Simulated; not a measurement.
# YPb3, PBE: a self-consistent calculation at fixed positions

Program: an electronic-structure code (development build), plane waves with its own PAW datasets. The cell is strained, with displaced atoms. It was generated, and needn't be a real material.

## Input

Lengths are in Å, energies in eV and positions fractional. Keys for the starting density, mixing and convergence are left out.

```yaml
crystal:
  lattice:
    - [4.902251, -0.005589, -0.0597]
    - [-0.005589, 4.931342, 0.049143]
    - [-0.0597, 0.049143, 4.918452]
  atoms:
    - { symbol: "Y", position: [0.978509, 0.978951, 0.994264] }
    - { symbol: Pb, position: [0.987225, 0.512982, 0.471882] }
    - { symbol: Pb, position: [0.519387, 0.033863, 0.500656] }
    - { symbol: Pb, position: [0.503971, 0.481082, 0.007552] }
kpoints:
  mp_grid: { grid: [4, 4, 4], shift: [0.0, 0.5, 0.5] }
magnetization:
  spin_polarized: false
scf:
  occupations: { method: fermi_dirac }
  lower_state_search: "off"
hamiltonian:
  pseudopotentials: { kind: paw }
  xc: pbe
basis:
  ecutwfc: 420
```

## Result

- Free energy: -39568.9511 eV per cell, -9892.2378 eV per atom (its zero depends on the PAW datasets)
- Energy extrapolated to zero smearing: -39568.9101 eV per cell
- Valence electrons: 53
- k-points at the start of the run: 32
- Spin: not polarised

Electrons near each atom are the smooth valence density's integral over a sphere (radii in Å: Y 1.40, Pb 1.40). The spheres may overlap, only waves up to 11 Å⁻¹ are summed, and the values aren't ionic charges.

| Atom | Electrons |
|---|---|
| Y 1 | 8.78 |
| Pb 2 | 12.04 |
| Pb 3 | 12.05 |
| Pb 4 | 12.05 |

Long-wave Fourier components of the smooth valence density, as its integral over the cell times exp(-iG·r), in electrons:

| h k l | d, Å | Re | Im |
|---|---|---|---|
| 0 1 0 | 4.931 | -3.10 | -1.62 |
| 0 0 1 | 4.917 | -2.75 | -2.08 |
| 1 0 0 | 4.901 | -2.92 | 3.51 |
| 0 1 1 | 3.517 | -2.51 | 3.09 |
| 1 0 -1 | 3.514 | -2.65 | 0.26 |
| 1 -1 0 | 3.479 | -2.55 | -3.36 |
| 1 1 0 | 3.473 | -2.39 | 5.26 |
| 0 1 -1 | 3.447 | -2.63 | -1.23 |
| 1 0 1 | 3.430 | -2.47 | -1.58 |
| 1 -1 -1 | 2.883 | 26.3 | -0.27 |
| 1 1 -1 | 2.841 | 25.2 | -1.40 |
| 1 1 1 | 2.832 | 25.1 | 0.69 |
| 1 -1 1 | 2.799 | 24.9 | 1.76 |
| 0 2 0 | 2.465 | 20.8 | -0.98 |

This state isn't known to be the ground state.
